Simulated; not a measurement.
# PdCl2, BLYP: a self-consistent calculation at fixed positions

Program: an electronic-structure code (development build), plane waves with its own PAW datasets. The cell is a known structure type with other elements put in, at an estimated volume. It was generated, and needn't be a real material.

## Input

Lengths are in Å, energies in eV and positions fractional. Keys for the starting density, mixing and convergence are left out.

```yaml
crystal:
  lattice:
    - [1.029282, -3.427522, 0.0]
    - [0.0, 1.868303, -3.052344]
    - [6.221483, 0.0, 0.0]
  atoms:
    - { symbol: Pd, position: [0.0, 0.0, 0.0] }
    - { symbol: Cl, position: [0.5, 0.75, 0.75] }
    - { symbol: Cl, position: [0.5, 0.25, 0.25] }
kpoints:
  mp_grid: { grid: [6, 6, 3], shift: [0.5, 0.0, 0.5] }
magnetization:
  spin_polarized: false
scf:
  occupations: { method: fermi_dirac }
  lower_state_search: "off"
hamiltonian:
  pseudopotentials: { kind: paw }
  xc: blyp
basis:
  ecutwfc: 420
```

## Result

- Free energy: -9157.5326 eV per cell, -3052.5109 eV per atom (its zero depends on the PAW datasets)
- Energy extrapolated to zero smearing: -9157.4356 eV per cell
- Valence electrons: 32
- k-points at the start of the run: 33
- Spin: not polarised

Electrons near each atom are the smooth valence density's integral over a sphere (radii in Å: Pd 1.40, Cl 1.28). The spheres may overlap, only waves up to 11 Å⁻¹ are summed, and the values aren't ionic charges.

| Atom | Electrons |
|---|---|
| Pd 1 | 17.08 |
| Cl 2 | 6.17 |
| Cl 3 | 6.17 |

Long-wave Fourier components of the smooth valence density, as its integral over the cell times exp(-iG·r), in electrons:

| h k l | d, Å | Re | Im |
|---|---|---|---|
| 0 0 1 | 5.868 | 15.8 | 0.00 |
| 0 1 0 | 3.052 | 11.7 | 0.00 |
| 1 0 1 | 3.052 | 11.7 | 0.00 |
| 1 -1 0 | 3.052 | 11.7 | 0.00 |
| 0 0 2 | 2.934 | 4.69 | 0.00 |
| 1 0 0 | 2.923 | 4.67 | 0.00 |
| 0 1 1 | 2.923 | 4.67 | 0.00 |
| 1 -1 1 | 2.923 | 4.67 | 0.00 |
| 0 1 -1 | 2.534 | 15.2 | 0.00 |
| 1 0 2 | 2.534 | 15.2 | 0.00 |
| 1 -1 -1 | 2.534 | 15.2 | 0.00 |
| 1 0 -1 | 2.326 | 9.05 | 0.00 |
| 1 -1 2 | 2.326 | 9.05 | 0.00 |
| 0 1 2 | 2.326 | 9.05 | 0.00 |

This state isn't known to be the ground state.
